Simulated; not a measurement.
# In2Ge4Pr4, r2SCAN: a self-consistent calculation at fixed positions

Program: an electronic-structure code (development build), plane waves with its own PAW datasets. The cell is disordered. It was generated, and needn't be a real material.

## Input

Lengths are in Å, energies in eV and positions fractional. Keys for the starting density, mixing and convergence are left out.

```yaml
crystal:
  lattice:
    - [6.684943, 0.252706, 0.359918]
    - [1.427386, 6.184564, -0.002255]
    - [-0.173057, 0.405019, 6.118586]
  atoms:
    - { symbol: In, position: [0.146026, 0.516944, 0.621085] }
    - { symbol: In, position: [0.656554, 0.632602, 0.810745] }
    - { symbol: Ge, position: [0.492552, 0.55614, 0.45765] }
    - { symbol: Ge, position: [0.192952, 0.848, 0.345308] }
    - { symbol: Ge, position: [0.423105, 0.199208, 0.424672] }
    - { symbol: Ge, position: [0.332364, 0.934426, 0.688892] }
    - { symbol: Pr, position: [0.796082, 0.760336, 0.245562] }
    - { symbol: Pr, position: [0.853977, 0.184608, 0.529071] }
    - { symbol: Pr, position: [0.012559, 0.273159, 0.020597] }
    - { symbol: Pr, position: [0.522906, 0.21755, 0.957042] }
kpoints:
  mp_grid: { grid: [3, 3, 3], shift: [0.0, 0.0, 0.0] }
magnetization:
  spin_polarized: false
scf:
  occupations: { method: fermi_dirac, width: 0.1206 }
  lower_state_search: standard
hamiltonian:
  pseudopotentials: { kind: paw }
  xc: r2scan
basis:
  ecutwfc: 500
```

## Result

- Free energy: -56225.5508 eV per cell, -5622.5551 eV per atom (its zero depends on the PAW datasets)
- Energy extrapolated to zero smearing: -56224.7374 eV per cell
- Valence electrons: 134
- k-points at the start of the run: 14
- Spin: not polarised

Electrons near each atom are the smooth valence density's integral over a sphere (radii in Å: In 1.40, Ge 1.40, Pr 1.40). The spheres may overlap, only waves up to 11 Å⁻¹ are summed, and the values aren't ionic charges.

| Atom | Electrons |
|---|---|
| In 1 | 11.68 |
| In 2 | 11.75 |
| Ge 3 | 13.31 |
| Ge 4 | 13.15 |
| Ge 5 | 13.19 |
| Ge 6 | 13.10 |
| Pr 7 | 10.48 |
| Pr 8 | 10.55 |
| Pr 9 | 10.54 |
| Pr 10 | 10.52 |

Long-wave Fourier components of the smooth valence density, as its integral over the cell times exp(-iG·r), in electrons:

| h k l | d, Å | Re | Im |
|---|---|---|---|
| 1 0 0 | 6.466 | -15.7 | -9.85 |
| 0 0 1 | 6.124 | -28.8 | 3.31 |
| 0 1 0 | 6.119 | -2.34 | -2.33 |
| 1 1 0 | 5.165 | 2.95 | -10.4 |
| 1 0 1 | 4.476 | 11.1 | 11.4 |
| 0 1 1 | 4.446 | 4.34 | -14.4 |
| 1 0 -1 | 4.417 | 6.96 | 24.6 |
| 0 1 -1 | 4.220 | -1.49 | -0.64 |
| 1 1 1 | 4.059 | -2.39 | -11.2 |
| 1 -1 0 | 3.960 | 0.21 | -11.8 |
| 1 1 -1 | 3.846 | -28.6 | 0.86 |
| 1 -1 -1 | 3.365 | 11.6 | 12.4 |
| 1 -1 1 | 3.287 | -4.31 | -7.10 |
| 2 0 0 | 3.233 | 2.83 | 2.68 |

This state isn't known to be the ground state.
